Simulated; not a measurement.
# H8Br4N4, r2SCAN: a self-consistent calculation at fixed positions

Program: an electronic-structure code (development build), plane waves with its own PAW datasets. The cell is a known structure type with other elements put in, at an estimated volume, with no exact symmetry. It was generated, and needn't be a real material.

## Input

Lengths are in Å, energies in eV and positions fractional. Keys for the starting density, mixing and convergence are left out.

```yaml
crystal:
  lattice:
    - [5.46967105, 0.01141868, 0.02557096]
    - [-2.72494726, 4.75809106, -0.03872042]
    - [0.04329756, -0.05070797, 9.43020017]
  atoms:
    - { symbol: H, position: [0.312141, 0.673278, 0.254589] }
    - { symbol: H, position: [0.65839, 0.310038, 0.735002] }
    - { symbol: H, position: [0.452554, 0.961781, 0.987766] }
    - { symbol: H, position: [0.504047, 0.491802, 0.501346] }
    - { symbol: H, position: [0.987139, 0.496867, 0.004881] }
    - { symbol: H, position: [0.548152, 0.032044, 0.503697] }
    - { symbol: H, position: [0.50792, 0.520298, 0.007336] }
    - { symbol: H, position: [0.989871, 0.507172, 0.495149] }
    - { symbol: Br, position: [0.991366, 0.968673, 0.019326] }
    - { symbol: Br, position: [0.969611, 0.970929, 0.489062] }
    - { symbol: "N", position: [0.348957, 0.634986, 0.0634] }
    - { symbol: "N", position: [0.618409, 0.30768, 0.564555] }
    - { symbol: "N", position: [0.337839, 0.66801, 0.429118] }
    - { symbol: "N", position: [0.642725, 0.29474, 0.924927] }
    - { symbol: Br, position: [0.359681, 0.68894, 0.742105] }
    - { symbol: Br, position: [0.66733, 0.335781, 0.248518] }
kpoints:
  mp_grid: { grid: [4, 4, 2], shift: [0.5, 0.0, 0.5] }
magnetization:
  spin_polarized: true
scf:
  occupations: { method: gaussian, width: 0.0375 }
hamiltonian:
  pseudopotentials: { kind: paw }
  xc: r2scan
basis:
  ecutwfc: 500
```

## Result

- Free energy: -12815.3886 eV per cell, -800.9618 eV per atom (its zero depends on the PAW datasets)
- Energy extrapolated to zero smearing: -12815.3856 eV per cell
- Valence electrons: 56
- k-points at the start of the run: 16
- Spin: collinear
- Total spin moment of the cell: about 8.0 μB

Electrons near each atom are the smooth valence density's integral over a sphere (radii in Å: H 0.66, Br 1.40, N 1.02). The spheres may overlap, only waves up to 11 Å⁻¹ are summed, and the values aren't ionic charges. The spin moments are the program's own, from other spheres that don't overlap.

| Atom | Electrons | Spin moment, μB |
|---|---|---|
| H 1 | 0.42 | -0.09 |
| H 2 | 0.43 | -0.07 |
| H 3 | 0.41 | -0.09 |
| H 4 | 0.44 | -0.05 |
| H 5 | 0.39 | -0.13 |
| H 6 | 0.47 | -0.04 |
| H 7 | 0.51 | -0.04 |
| H 8 | 0.40 | -0.13 |
| Br 9 | 5.83 | 0.52 |
| Br 10 | 5.84 | 0.51 |
| N 11 | 4.32 | 0.74 |
| N 12 | 4.36 | 0.65 |
| N 13 | 4.23 | 1.13 |
| N 14 | 4.20 | 1.28 |
| Br 15 | 5.84 | 0.55 |
| Br 16 | 5.83 | 0.59 |

Long-wave Fourier components of the smooth valence density, as its integral over the cell times exp(-iG·r), in electrons:

| h k l | d, Å | Re | Im |
|---|---|---|---|
| 0 0 1 | 9.430 | -0.46 | -1.07 |
| 0 1 0 | 4.764 | -4.22 | 1.13 |
| 1 0 0 | 4.752 | -8.16 | 0.89 |
| 1 -1 0 | 4.735 | -4.18 | -0.30 |
| 0 0 2 | 4.715 | 13.4 | -0.63 |
| 0 1 -1 | 4.271 | 0.43 | -0.85 |
| 1 -1 1 | 4.254 | -0.52 | -1.06 |
| 1 0 1 | 4.248 | 1.46 | -2.64 |
| 1 0 -1 | 4.239 | -0.54 | 1.63 |
| 0 1 1 | 4.233 | -0.98 | 0.74 |
| 1 -1 -1 | 4.209 | 1.10 | 1.42 |
| 0 1 -2 | 3.369 | 4.67 | 0.20 |
| 1 -1 2 | 3.364 | 5.72 | -1.75 |
| 1 0 2 | 3.351 | 3.84 | 0.17 |

This state isn't known to be the ground state.
